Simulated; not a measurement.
# V4O4Ca2Sb4, PBE +U: a self-consistent calculation at fixed positions

Program: an electronic-structure code (development build), plane waves with its own PAW datasets. The cell is a known structure type with other elements put in, at an estimated volume. It was generated, and needn't be a real material.

## Input

Lengths are in Å, energies in eV and positions fractional. Keys for the starting density, mixing and convergence are left out.

```yaml
crystal:
  lattice:
    - [0.0, 9.55663392, 0.0]
    - [5.51752652, 0.0, 0.0]
    - [0.0, 0.0, 8.1697746]
  atoms:
    - { symbol: V, position: [0.16665, 0.50005, 0.7], spin: 2.0 }
    - { symbol: V, position: [0.66665, 5.0e-05, 0.7], spin: 2.0 }
    - { symbol: V, position: [0.33335, 0.99995, 0.3], spin: -2.0 }
    - { symbol: V, position: [0.83335, 0.49995, 0.3], spin: -2.0 }
    - { symbol: O, position: [0.16665, 0.50005, 0.45] }
    - { symbol: O, position: [0.66665, 5.0e-05, 0.45] }
    - { symbol: O, position: [0.33335, 0.99995, 0.55] }
    - { symbol: O, position: [0.83335, 0.49995, 0.55] }
    - { symbol: Ca, position: [0.0, 0.0, 0.0] }
    - { symbol: Ca, position: [0.5, 0.5, 0.0] }
    - { symbol: Sb, position: [0.16665, 0.50005, 0.25] }
    - { symbol: Sb, position: [0.66665, 5.0e-05, 0.25] }
    - { symbol: Sb, position: [0.33335, 0.99995, 0.75] }
    - { symbol: Sb, position: [0.83335, 0.49995, 0.75] }
kpoints:
  mp_grid: { grid: [2, 3, 3], shift: [0.5, 0.0, 0.0] }
magnetization:
  spin_polarized: true
scf:
  occupations: { method: fermi_dirac, width: 0.033 }
hamiltonian:
  pseudopotentials: { kind: paw }
  xc: pbe
  hubbard:
    projectors: all-electron-ortho-atomic
    sites: [{ species: V, l: d, u_eff: 1.83 }]
basis:
  ecutwfc: 420
```

## Result

- Free energy: -43471.2779 eV per cell, -3105.0913 eV per atom (its zero depends on the PAW datasets)
- Energy extrapolated to zero smearing: -43471.2771 eV per cell
- Valence electrons: 156
- k-points at the start of the run: 9
- Spin: collinear
- Total spin moment of the cell: about 0.0 μB

Electrons near each atom are the smooth valence density's integral over a sphere (radii in Å: V 1.40, O 0.95, Ca 1.40, Sb 1.40). The spheres may overlap, only waves up to 11 Å⁻¹ are summed, and the values aren't ionic charges. The spin moments are the program's own, from other spheres that don't overlap.

| Atom | Electrons | Spin moment, μB |
|---|---|---|
| V 1 | 11.66 | 2.19 |
| V 2 | 11.66 | 2.19 |
| V 3 | 11.66 | -2.19 |
| V 4 | 11.66 | -2.19 |
| O 5 | 5.97 | -0.03 |
| O 6 | 5.97 | -0.03 |
| O 7 | 5.97 | 0.03 |
| O 8 | 5.97 | 0.03 |
| Ca 9 | 8.23 | 0.00 |
| Ca 10 | 8.23 | 0.00 |
| Sb 11 | 14.02 | 0.01 |
| Sb 12 | 14.02 | 0.01 |
| Sb 13 | 14.02 | -0.01 |
| Sb 14 | 14.02 | -0.01 |

Long-wave Fourier components of the smooth valence density, as its integral over the cell times exp(-iG·r), in electrons:

| h k l | d, Å | Re | Im |
|---|---|---|---|
| 0 0 1 | 8.170 | -19.0 | 0.00 |
| 1 1 0 | 4.778 | -40.8 | 0.00 |
| 1 -1 0 | 4.778 | -40.9 | 0.00 |
| 2 0 0 | 4.778 | -40.8 | 0.00 |
| 1 1 1 | 4.125 | 40.5 | 0.00 |
| 1 1 -1 | 4.125 | 18.7 | 0.00 |
| 1 -1 1 | 4.125 | 40.5 | 0.00 |
| 1 -1 -1 | 4.125 | 18.7 | 0.00 |
| 2 0 1 | 4.125 | 18.7 | 0.00 |
| 2 0 -1 | 4.125 | 40.5 | 0.00 |
| 0 0 2 | 4.085 | -45.6 | 0.00 |
| 1 1 2 | 3.105 | 44.1 | 0.00 |
| 1 1 -2 | 3.105 | 27.7 | 0.00 |
| 1 -1 2 | 3.105 | 44.1 | 0.00 |

This state isn't known to be the ground state.
